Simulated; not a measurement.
# Te8Os4, r2SCAN: a self-consistent calculation at fixed positions

Program: an electronic-structure code (development build), plane waves with its own PAW datasets. The cell is strained, with displaced atoms. It was generated, and needn't be a real material.

## Input

Lengths are in Å, energies in eV and positions fractional. Keys for the starting density, mixing and convergence are left out.

```yaml
crystal:
  lattice:
    - [6.445623, 0.110504, -0.009638]
    - [0.110504, 6.438959, 0.121448]
    - [-0.009638, 0.121448, 6.393848]
  atoms:
    - { symbol: Te, position: [0.333906, 0.376366, 0.379396] }
    - { symbol: Te, position: [0.12192, 0.664064, 0.878914] }
    - { symbol: Te, position: [0.871295, 0.139458, 0.658057] }
    - { symbol: Te, position: [0.608509, 0.886464, 0.125569] }
    - { symbol: Te, position: [0.629461, 0.611359, 0.62806] }
    - { symbol: Te, position: [0.861278, 0.35897, 0.0944] }
    - { symbol: Te, position: [0.07863, 0.890281, 0.38645] }
    - { symbol: Te, position: [0.402161, 0.127902, 0.880595] }
    - { symbol: Os, position: [0.009959, 0.003845, 0.015396] }
    - { symbol: Os, position: [0.509104, 0.990402, 0.508821] }
    - { symbol: Os, position: [0.524829, 0.501772, 0.987537] }
    - { symbol: Os, position: [0.006814, 0.49466, 0.506151] }
kpoints:
  mp_grid: { grid: [3, 3, 3], shift: [0.0, 0.0, 0.5] }
magnetization:
  spin_polarized: false
scf:
  occupations: { method: cold, width: 0.0895 }
  lower_state_search: "off"
hamiltonian:
  pseudopotentials: { kind: paw }
  xc: r2scan
basis:
  ecutwfc: 500
```

## Result

- Free energy: -101546.8284 eV per cell, -8462.2357 eV per atom (its zero depends on the PAW datasets)
- Energy extrapolated to zero smearing: -101546.8284 eV per cell
- Valence electrons: 192
- k-points at the start of the run: 14
- Spin: not polarised

Electrons near each atom are the smooth valence density's integral over a sphere (radii in Å: Te 1.40, Os 1.40). The spheres may overlap, only waves up to 11 Å⁻¹ are summed, and the values aren't ionic charges.

| Atom | Electrons |
|---|---|
| Te 1 | 14.30 |
| Te 2 | 14.25 |
| Te 3 | 14.30 |
| Te 4 | 14.31 |
| Te 5 | 14.34 |
| Te 6 | 14.36 |
| Te 7 | 14.28 |
| Te 8 | 14.32 |
| Os 9 | 15.25 |
| Os 10 | 14.88 |
| Os 11 | 15.11 |
| Os 12 | 15.09 |

Long-wave Fourier components of the smooth valence density, as its integral over the cell times exp(-iG·r), in electrons:

| h k l | d, Å | Re | Im |
|---|---|---|---|
| 1 0 0 | 6.443 | 2.25 | 4.77 |
| 0 1 0 | 6.433 | 3.19 | -2.16 |
| 0 0 1 | 6.390 | 3.53 | 5.46 |
| 1 1 0 | 4.633 | 2.47 | -0.07 |
| 0 1 1 | 4.622 | 3.62 | -4.68 |
| 1 0 -1 | 4.546 | 0.40 | 6.55 |
| 1 0 1 | 4.528 | -7.15 | 1.38 |
| 1 -1 0 | 4.476 | -0.83 | -0.28 |
| 0 1 -1 | 4.450 | 2.73 | 1.59 |
| 1 1 1 | 3.795 | 21.6 | 0.05 |
| 1 -1 -1 | 3.717 | 2.55 | -0.63 |
| 1 1 -1 | 3.708 | 16.7 | -8.26 |
| 1 -1 1 | 3.617 | 10.5 | -11.1 |
| 2 0 0 | 3.221 | 42.2 | -6.50 |

This state isn't known to be the ground state.
